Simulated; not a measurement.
# CdSi2Te4, r2SCANh: a self-consistent calculation at fixed positions

Program: an electronic-structure code (development build), plane waves with its own PAW datasets. The cell is a known structure type with other elements put in, then strained and with its atoms displaced. It was generated, and needn't be a real material.

## Input

Lengths are in Å, energies in eV and positions fractional. Keys for the starting density, mixing and convergence are left out.

```yaml
crystal:
  lattice:
    - [-0.033136, 6.04925, 0.046202]
    - [6.185775, -0.033136, 0.019679]
    - [3.057247, 2.963281, -5.894204]
  atoms:
    - { symbol: Cd, position: [0.981789, 0.966139, 0.065699] }
    - { symbol: Si, position: [0.811026, 0.269544, 0.474936] }
    - { symbol: Si, position: [0.477335, 0.535873, 0.987851] }
    - { symbol: Te, position: [0.390578, 0.46983, 0.703997] }
    - { symbol: Te, position: [0.613459, 0.126376, 0.287771] }
    - { symbol: Te, position: [0.931827, 0.889548, 0.680445] }
    - { symbol: Te, position: [0.152001, 0.604704, 0.275255] }
kpoints:
  mp_grid: { grid: [2, 2, 2], shift: [0, 0, 0] }
magnetization:
  spin_polarized: false
scf:
  occupations: { method: fermi_dirac }
hamiltonian:
  pseudopotentials: { kind: paw }
  xc: r2scanh
basis:
  ecutwfc: 500
```

## Result

The hybrid ran on the mesh above. Its free energy and density were then corrected to a 4×4×3 mesh, by adding the change that an r2SCAN run showed between the two meshes.

- Free energy: -37523.6667 eV per cell, -5360.5238 eV per atom (its zero depends on the PAW datasets)
- Valence electrons: 92
- k-points at the start of the run: 8
- Spin: not polarised

Electrons near each atom are the smooth valence density's integral over a sphere (radii in Å: Cd 1.40, Si 1.40, Te 1.40). The spheres may overlap, only waves up to 11 Å⁻¹ are summed, and the values aren't ionic charges.

| Atom | Electrons |
|---|---|
| Cd 1 | 18.72 |
| Si 2 | 3.38 |
| Si 3 | 3.18 |
| Te 4 | 14.09 |
| Te 5 | 14.15 |
| Te 6 | 14.10 |
| Te 7 | 14.35 |

Long-wave Fourier components of the smooth valence density, as its integral over the cell times exp(-iG·r), in electrons:

| h k l | d, Å | Re | Im |
|---|---|---|---|
| 0 0 1 | 5.926 | 1.21 | -8.46 |
| 0 1 0 | 5.498 | 10.1 | 6.25 |
| 0 1 1 | 5.469 | 6.66 | -4.38 |
| 1 0 0 | 5.421 | 15.1 | -0.98 |
| 1 0 1 | 5.355 | 13.3 | -5.15 |
| 1 -1 0 | 4.348 | 14.7 | 4.86 |
| 1 1 1 | 4.301 | 16.7 | -0.25 |
| 1 -1 -1 | 3.517 | 14.0 | -34.7 |
| 1 1 0 | 3.507 | 27.9 | 42.8 |
| 1 -1 1 | 3.495 | 12.6 | 31.2 |
| 1 1 2 | 3.456 | 10.8 | -46.8 |
| 0 1 -1 | 3.340 | 14.8 | 9.96 |
| 1 0 -1 | 3.331 | 9.00 | 3.34 |
| 0 1 2 | 3.320 | 20.7 | -11.1 |

This state isn't known to be the ground state.
